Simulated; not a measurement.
# Pt7Eu2B2, r2SCAN: a self-consistent calculation at fixed positions

Program: an electronic-structure code (development build), plane waves with its own PAW datasets. The cell is a crystal's, with a point defect. It was generated, and needn't be a real material.

## Input

Lengths are in Å, energies in eV and positions fractional. Keys for the starting density, mixing and convergence are left out.

```yaml
crystal:
  lattice:
    - [2.720514, 4.72224, 0.00195]
    - [-2.724595, 4.724597, -0.000964]
    - [0.003861, 0.000754, 7.222579]
  atoms:
    - { symbol: Pt, position: [0.515727, 0.500541, 0.310019] }
    - { symbol: Pt, position: [0.467763, 0.018545, 0.3272] }
    - { symbol: Pt, position: [0.014597, 0.499849, 0.29237] }
    - { symbol: Pt, position: [0.995632, 0.506013, 0.682943] }
    - { symbol: Pt, position: [0.518052, 0.060331, 0.710633] }
    - { symbol: Pt, position: [0.505958, 0.558112, 0.698958] }
    - { symbol: Eu, position: [0.992412, 0.005207, 0.471242] }
    - { symbol: Pt, position: [0.604172, 0.708862, 0.989854] }
    - { symbol: Eu, position: [0.955476, 0.051843, 0.01725] }
    - { symbol: B, position: [0.343619, 0.320047, 0.496681] }
    - { symbol: B, position: [0.656548, 0.663186, 0.467992] }
kpoints:
  mp_grid: { grid: [4, 4, 3], shift: [0.0, 0.0, 0.0] }
magnetization:
  spin_polarized: false
scf:
  occupations: { method: gaussian, width: 0.044 }
  lower_state_search: standard
hamiltonian:
  pseudopotentials: { kind: paw }
  xc: r2scan
basis:
  ecutwfc: 500
```

## Result

- Free energy: -105621.4218 eV per cell, -9601.9474 eV per atom (its zero depends on the PAW datasets)
- Energy extrapolated to zero smearing: -105621.4168 eV per cell
- Valence electrons: 166
- k-points at the start of the run: 26
- Spin: not polarised

Electrons near each atom are the smooth valence density's integral over a sphere (radii in Å: Pt 1.40, Eu 1.40, B 1.15). The spheres may overlap, only waves up to 11 Å⁻¹ are summed, and the values aren't ionic charges.

| Atom | Electrons |
|---|---|
| Pt 1 | 17.61 |
| Pt 2 | 17.69 |
| Pt 3 | 17.36 |
| Pt 4 | 17.28 |
| Pt 5 | 17.31 |
| Pt 6 | 17.41 |
| Eu 7 | 14.86 |
| Pt 8 | 17.17 |
| Eu 9 | 14.61 |
| B 10 | 3.83 |
| B 11 | 3.95 |

Long-wave Fourier components of the smooth valence density, as its integral over the cell times exp(-iG·r), in electrons:

| h k l | d, Å | Re | Im |
|---|---|---|---|
| 0 0 1 | 7.223 | -22.5 | -2.97 |
| 1 1 0 | 4.723 | -10.3 | -14.0 |
| 0 1 0 | 4.719 | -9.77 | 8.03 |
| 1 0 0 | 4.716 | -17.2 | 12.8 |
| 1 1 1 | 3.954 | 3.90 | -15.4 |
| 1 1 -1 | 3.953 | 7.93 | -8.89 |
| 0 1 -1 | 3.952 | 8.87 | 11.6 |
| 1 0 1 | 3.950 | -3.84 | 5.09 |
| 0 1 1 | 3.949 | 3.80 | 8.09 |
| 1 0 -1 | 3.947 | 4.92 | 17.2 |
| 0 0 2 | 3.611 | -19.4 | 6.39 |
| 1 1 2 | 2.869 | 29.4 | -10.3 |
| 0 1 -2 | 2.869 | 30.7 | 1.68 |
| 1 0 2 | 2.869 | 24.1 | 1.82 |

This state isn't known to be the ground state.
